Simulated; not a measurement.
# Sb4Pt2Nd2, a composed functional: a self-consistent calculation at fixed positions

Program: an electronic-structure code (development build), plane waves with its own PAW datasets. The cell is a known structure type with other elements put in, then strained and with its atoms displaced. It was generated, and needn't be a real material.

## Input

Lengths are in Å, energies in eV and positions fractional. Keys for the starting density, mixing and convergence are left out.

```yaml
crystal:
  lattice:
    - [4.502458, -0.003073, -0.0136]
    - [-0.003073, 4.511769, 0.006128]
    - [-0.029722, 0.013392, 9.881364]
  atoms:
    - { symbol: Sb, position: [0.753696, 0.259815, 0.492518] }
    - { symbol: Sb, position: [0.243482, 0.772732, 0.496628] }
    - { symbol: Pt, position: [0.746691, 0.262929, 0.990701] }
    - { symbol: Pt, position: [0.24619, 0.750586, 0.994098] }
    - { symbol: Nd, position: [0.253256, 0.240625, 0.259404] }
    - { symbol: Nd, position: [0.750356, 0.757808, 0.74311] }
    - { symbol: Sb, position: [0.246199, 0.23065, 0.659245] }
    - { symbol: Sb, position: [0.773108, 0.741695, 0.343944] }
kpoints:
  mp_grid: { grid: [4, 4, 2], shift: [0.5, 0.0, 0.5] }
magnetization:
  spin_polarized: false
scf:
  occupations: { method: fermi_dirac }
  lower_state_search: standard
hamiltonian:
  pseudopotentials: { kind: paw }
  xc: { exchange: r2scan, correlation: pbe }
basis:
  ecutwfc: 500
```

## Result

- Free energy: -65743.7663 eV per cell, -8217.9708 eV per atom (its zero depends on the PAW datasets)
- Energy extrapolated to zero smearing: -65743.4157 eV per cell
- Valence electrons: 124
- k-points at the start of the run: 16
- Spin: not polarised

Electrons near each atom are the smooth valence density's integral over a sphere (radii in Å: Sb 1.40, Pt 1.40, Nd 1.40). The spheres may overlap, only waves up to 11 Å⁻¹ are summed, and the values aren't ionic charges.

| Atom | Electrons |
|---|---|
| Sb 1 | 13.50 |
| Sb 2 | 13.52 |
| Pt 3 | 16.64 |
| Pt 4 | 16.64 |
| Nd 5 | 11.54 |
| Nd 6 | 11.51 |
| Sb 7 | 13.34 |
| Sb 8 | 13.43 |

Long-wave Fourier components of the smooth valence density, as its integral over the cell times exp(-iG·r), in electrons:

| h k l | d, Å | Re | Im |
|---|---|---|---|
| 0 0 1 | 9.881 | -10.7 | 0.85 |
| 0 0 2 | 4.941 | 23.9 | 5.02 |
| 0 1 0 | 4.512 | 1.68 | 0.00 |
| 1 0 0 | 4.502 | 2.57 | -0.13 |
| 0 1 1 | 4.108 | -1.89 | 1.54 |
| 1 0 -1 | 4.106 | -2.11 | 0.96 |
| 0 1 -1 | 4.100 | -2.93 | -1.36 |
| 1 0 1 | 4.088 | -1.20 | -0.90 |
| 1 0 -2 | 3.338 | 17.0 | -0.80 |
| 0 1 2 | 3.336 | -16.1 | -1.25 |
| 0 1 -2 | 3.327 | 13.6 | 1.92 |
| 1 0 2 | 3.318 | -16.7 | 1.36 |
| 0 0 3 | 3.294 | 25.6 | 0.76 |
| 1 -1 0 | 3.189 | -8.95 | -6.55 |

This state isn't known to be the ground state.
